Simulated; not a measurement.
# Bi2AsO8, PBE: a self-consistent calculation at fixed positions

Program: an electronic-structure code (development build), plane waves with its own PAW datasets. The cell is a crystal's, with a point defect. It was generated, and needn't be a real material.

## Input

Lengths are in Å, energies in eV and positions fractional. Keys for the starting density, mixing and convergence are left out.

```yaml
crystal:
  lattice:
    - [0.000773, 5.232006, 0.000463]
    - [5.223531, 0.000773, 0.00124]
    - [2.610723, 2.615856, -6.025326]
  atoms:
    - { symbol: Bi, position: [0.451846, 0.447466, 0.050851] }
    - { symbol: Bi, position: [0.235215, 0.786638, 0.481564] }
    - { symbol: As, position: [0.980933, 0.996104, 0.015427] }
    - { symbol: O, position: [0.210359, 0.27878, 0.843613] }
    - { symbol: O, position: [0.087767, 0.204521, 0.334745] }
    - { symbol: O, position: [0.90973, 0.867982, 0.819132] }
    - { symbol: O, position: [0.608673, 0.490804, 0.343513] }
    - { symbol: O, position: [0.520515, 0.956665, 0.644113] }
    - { symbol: O, position: [0.685067, 0.076465, 0.17227] }
    - { symbol: O, position: [0.796573, 0.393106, 0.699864] }
    - { symbol: O, position: [0.13366, 0.804362, 0.131784] }
kpoints:
  mp_grid: { grid: [4, 4, 3], shift: [0.0, 0.5, 0.5] }
magnetization:
  spin_polarized: false
scf:
  occupations: { method: fermi_dirac, width: 0.0135 }
  lower_state_search: "off"
hamiltonian:
  pseudopotentials: { kind: paw }
  xc: pbe
total_charge: -1
basis:
  ecutwfc: 420
```

## Result

- Free energy: -34163.5716 eV per cell, -3105.7792 eV per atom (its zero depends on the PAW datasets)
- Energy extrapolated to zero smearing: -34163.5662 eV per cell
- Valence electrons: 94
- k-points at the start of the run: 24
- Spin: not polarised

Electrons near each atom are the smooth valence density's integral over a sphere (radii in Å: Bi 1.40, As 1.40, O 0.95). The spheres may overlap, only waves up to 11 Å⁻¹ are summed, and the values aren't ionic charges.

| Atom | Electrons |
|---|---|
| Bi 1 | 12.59 |
| Bi 2 | 12.47 |
| As 3 | 17.46 |
| O 4 | 5.77 |
| O 5 | 5.52 |
| O 6 | 5.54 |
| O 7 | 5.31 |
| O 8 | 5.25 |
| O 9 | 5.77 |
| O 10 | 5.28 |
| O 11 | 6.08 |

Long-wave Fourier components of the smooth valence density, as its integral over the cell times exp(-iG·r), in electrons:

| h k l | d, Å | Re | Im |
|---|---|---|---|
| 0 0 1 | 6.026 | 13.1 | -5.56 |
| 1 0 0 | 4.800 | 6.64 | -7.78 |
| 1 0 1 | 4.799 | 3.88 | 7.90 |
| 0 1 0 | 4.794 | 10.6 | 1.22 |
| 0 1 1 | 4.792 | 4.35 | -7.75 |
| 1 1 1 | 3.697 | 12.3 | 3.53 |
| 1 -1 0 | 3.696 | 13.3 | -3.52 |
| 1 0 -1 | 3.187 | 10.8 | 0.71 |
| 1 0 2 | 3.186 | 7.10 | -5.22 |
| 0 1 -1 | 3.185 | 5.06 | -8.15 |
| 0 1 2 | 3.184 | 8.76 | 5.11 |
| 1 1 0 | 3.152 | 25.1 | 3.70 |
| 1 -1 1 | 3.151 | 26.5 | -0.58 |
| 1 1 2 | 3.151 | 31.6 | -1.16 |

This state isn't known to be the ground state.
